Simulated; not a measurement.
# As2Li2O6, PBEsol with spin-orbit coupling: a self-consistent calculation at fixed positions

Program: an electronic-structure code (development build), plane waves with its own PAW datasets. The cell is strained, with displaced atoms. It was generated, and needn't be a real material. It carries a charge of -2 e.

## Input

Lengths are in Å, energies in eV and positions fractional. Keys for the starting density, mixing and convergence are left out.

```yaml
crystal:
  lattice:
    - [2.413186, 4.356406, 0.018501]
    - [-2.449646, 4.377456, -0.022302]
    - [0.052351, -2.91345, 4.865454]
  atoms:
    - { symbol: As, position: [0.363531, 0.323775, 0.053663] }
    - { symbol: As, position: [0.661951, 0.681212, 0.966711] }
    - { symbol: Li, position: [0.147711, 0.107035, 0.377454] }
    - { symbol: Li, position: [0.848771, 0.850432, 0.568873] }
    - { symbol: O, position: [0.335135, 0.512964, 0.771039] }
    - { symbol: O, position: [0.933248, 0.273571, 0.805484] }
    - { symbol: O, position: [0.529486, 0.925391, 0.747405] }
    - { symbol: O, position: [0.679681, 0.459519, 0.213553] }
    - { symbol: O, position: [0.093629, 0.703383, 0.211982] }
    - { symbol: O, position: [0.448743, 0.090318, 0.258144] }
kpoints:
  mp_grid: { grid: [5, 5, 4], shift: [0.5, 0.5, 0.5] }
magnetization:
  noncollinear: true
  spin_orbit: true
scf:
  occupations: { method: fermi_dirac, width: 0.0212 }
hamiltonian:
  pseudopotentials: { kind: paw_fr }
  xc: pbesol
total_charge: -2
basis:
  ecutwfc: 420
```

## Result

- Free energy: -13377.5639 eV per cell, -1337.7564 eV per atom (its zero depends on the PAW datasets)
- Energy extrapolated to zero smearing: -13377.5624 eV per cell
- Valence electrons: 74
- k-points at the start of the run: 50
- Spin: spinor wavefunctions, with every site's spin moment under 0.01 μB

Electrons near each atom are the smooth valence density's integral over a sphere (radii in Å: As 1.40, Li 1.40, O 0.95). The spheres may overlap, only waves up to 11 Å⁻¹ are summed, and the values aren't ionic charges.

| Atom | Electrons |
|---|---|
| As 1 | 16.10 |
| As 2 | 15.63 |
| Li 3 | 3.58 |
| Li 4 | 3.13 |
| O 5 | 5.72 |
| O 6 | 5.78 |
| O 7 | 5.79 |
| O 8 | 5.83 |
| O 9 | 5.87 |
| O 10 | 5.84 |

Long-wave Fourier components of the smooth valence density, as the integral over the cell of the density times exp(-iG·r), in electrons:

| h k l | d, Å | Re | Im |
|---|---|---|---|
| 0 0 1 | 4.864 | 24.8 | -2.20 |
| 1 1 -1 | 4.184 | -14.9 | -0.21 |
| 1 0 0 | 4.081 | -17.0 | -0.09 |
| 0 1 0 | 4.076 | -10.5 | -0.88 |
| 1 1 0 | 3.746 | -11.9 | 0.87 |
| 0 1 -1 | 3.705 | -9.91 | -1.46 |
| 1 0 -1 | 3.639 | -7.40 | 1.15 |
| 1 1 -2 | 2.801 | -20.3 | -0.01 |
| 1 0 1 | 2.783 | -14.8 | 1.82 |
| 0 1 1 | 2.752 | -15.4 | 0.11 |
| 1 2 -1 | 2.507 | 5.56 | -1.25 |
| 2 1 -1 | 2.488 | 10.2 | -1.46 |
| 0 0 2 | 2.432 | -5.37 | -1.24 |
| 1 -1 0 | 2.431 | 11.9 | -1.65 |

This state isn't known to be the ground state.
